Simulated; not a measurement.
# S4Cu2Sc2, r2SCAN +U: a self-consistent calculation at fixed positions

Program: an electronic-structure code (development build), plane waves with its own PAW datasets. The cell is strained, with displaced atoms. It was generated, and needn't be a real material.

## Input

Lengths are in Å, energies in eV and positions fractional. Keys for the starting density, mixing and convergence are left out.

```yaml
crystal:
  lattice:
    - [5.404004, 3.171933, 0.042848]
    - [-1.750789, 3.084385, 0.006591]
    - [1.856218, 3.157686, 6.11605]
  atoms:
    - { symbol: S, position: [0.269145, 0.6012, 0.794312] }
    - { symbol: S, position: [0.786723, 0.110117, 0.761707] }
    - { symbol: S, position: [0.208915, 0.865376, 0.250357] }
    - { symbol: S, position: [0.71543, 0.381982, 0.252594] }
    - { symbol: Cu, position: [0.431572, 0.758479, 0.42334] }
    - { symbol: Cu, position: [0.91335, 0.284115, 0.430562] }
    - { symbol: Sc, position: [0.002111, 0.957217, 0.994868] }
    - { symbol: Sc, position: [0.506017, 0.514446, 0.969186] }
kpoints:
  mp_grid: { grid: [3, 5, 3], shift: [0.0, 0.0, 0.0] }
magnetization:
  spin_polarized: true
scf:
  occupations: { method: fermi_dirac }
hamiltonian:
  pseudopotentials: { kind: paw }
  xc: r2scan
  hubbard:
    projectors: all-electron-ortho-atomic
    sites: [{ species: Cu, l: d, u_eff: 2.14 }]
basis:
  ecutwfc: 500
```

## Result

- Free energy: -21177.2238 eV per cell, -2647.1530 eV per atom (its zero depends on the PAW datasets)
- Energy extrapolated to zero smearing: -21177.2235 eV per cell
- Valence electrons: 84
- k-points at the start of the run: 23
- Spin: collinear, with every site's spin moment under 0.01 μB

Electrons near each atom are the smooth valence density's integral over a sphere (radii in Å: S 1.32, Cu 1.40, Sc 1.40). The spheres may overlap, only waves up to 11 Å⁻¹ are summed, and the values aren't ionic charges.

| Atom | Electrons |
|---|---|
| S 1 | 5.70 |
| S 2 | 5.75 |
| S 3 | 5.59 |
| S 4 | 5.71 |
| Cu 5 | 18.76 |
| Cu 6 | 19.10 |
| Sc 7 | 9.83 |
| Sc 8 | 9.77 |

Long-wave Fourier components of the smooth valence density, as the integral over the cell of the density times exp(-iG·r), in electrons:

| h k l | d, Å | Re | Im |
|---|---|---|---|
| 0 0 1 | 6.091 | -11.7 | -13.7 |
| 1 0 1 | 5.602 | 0.97 | -2.62 |
| 1 0 0 | 5.541 | -0.21 | 1.93 |
| 1 0 2 | 3.429 | 0.70 | -2.58 |
| 0 1 1 | 3.408 | 2.69 | 3.04 |
| 0 1 0 | 3.402 | -3.02 | 2.95 |
| 1 0 -1 | 3.387 | 0.27 | -2.12 |
| 2 0 1 | 3.132 | 3.48 | -28.3 |
| 1 1 1 | 3.106 | -14.8 | 22.6 |
| 1 -1 0 | 3.067 | -10.0 | 22.5 |
| 0 0 2 | 3.045 | 19.6 | 28.1 |
| 2 0 2 | 2.801 | 10.4 | 27.8 |
| 1 1 2 | 2.778 | 29.9 | -4.11 |
| 2 0 0 | 2.771 | 18.9 | 22.0 |

This state isn't known to be the ground state.
